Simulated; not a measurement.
# Br4Be2, r2SCAN: a self-consistent calculation at fixed positions

Program: an electronic-structure code (development build), plane waves with its own PAW datasets. The cell is disordered. It was generated, and needn't be a real material.

## Input

Lengths are in Å, energies in eV and positions fractional. Keys for the starting density, mixing and convergence are left out.

```yaml
crystal:
  lattice:
    - [6.018385, 1.064735, -0.591795]
    - [0.989307, 5.226167, -0.090991]
    - [0.393229, 0.30494, 5.588991]
  atoms:
    - { symbol: Br, position: [0.340313, 0.26129, 0.402818] }
    - { symbol: Br, position: [0.785089, 0.073829, 0.75986] }
    - { symbol: Br, position: [0.097136, 0.458717, 0.88774] }
    - { symbol: Br, position: [0.402101, 0.813277, 0.028961] }
    - { symbol: Be, position: [0.832928, 0.256535, 0.250966] }
    - { symbol: Be, position: [0.56331, 0.660562, 0.541726] }
kpoints:
  mp_grid: { grid: [3, 4, 3], shift: [0.0, 0.0, 0.0] }
magnetization:
  spin_polarized: false
scf:
  occupations: { method: tetrahedron }
  lower_state_search: "off"
hamiltonian:
  pseudopotentials: { kind: paw }
  xc: r2scan
basis:
  ecutwfc: 500
```

## Result

- Free energy: -11353.9846 eV per cell, -1892.3308 eV per atom (its zero depends on the PAW datasets)
- Valence electrons: 32
- k-points at the start of the run: 19
- Spin: not polarised

Electrons near each atom are the smooth valence density's integral over a sphere (radii in Å: Br 1.40, Be 1.31). The spheres may overlap, only waves up to 11 Å⁻¹ are summed, and the values aren't ionic charges.

| Atom | Electrons |
|---|---|
| Br 1 | 5.95 |
| Br 2 | 5.92 |
| Br 3 | 5.93 |
| Br 4 | 5.93 |
| Be 5 | 0.81 |
| Be 6 | 0.81 |

Long-wave Fourier components of the smooth valence density, as its integral over the cell times exp(-iG·r), in electrons:

| h k l | d, Å | Re | Im |
|---|---|---|---|
| 1 0 0 | 5.738 | -2.24 | -4.23 |
| 0 0 1 | 5.600 | 4.42 | 4.12 |
| 0 1 0 | 4.966 | 0.55 | -4.19 |
| 1 1 0 | 4.665 | -3.59 | 2.27 |
| 1 0 -1 | 4.086 | 6.44 | -6.25 |
| 1 0 1 | 3.934 | -2.84 | 3.35 |
| 0 1 1 | 3.831 | -0.49 | 6.74 |
| 1 1 1 | 3.629 | -2.74 | -2.57 |
| 0 1 -1 | 3.610 | -0.94 | 4.42 |
| 1 1 -1 | 3.541 | 3.81 | -5.07 |
| 1 -1 0 | 3.229 | -2.86 | 5.95 |
| 2 1 0 | 2.987 | -2.43 | 7.72 |
| 1 -1 -1 | 2.873 | -1.28 | 6.34 |
| 2 0 0 | 2.869 | -1.50 | 3.37 |

This state isn't known to be the ground state.
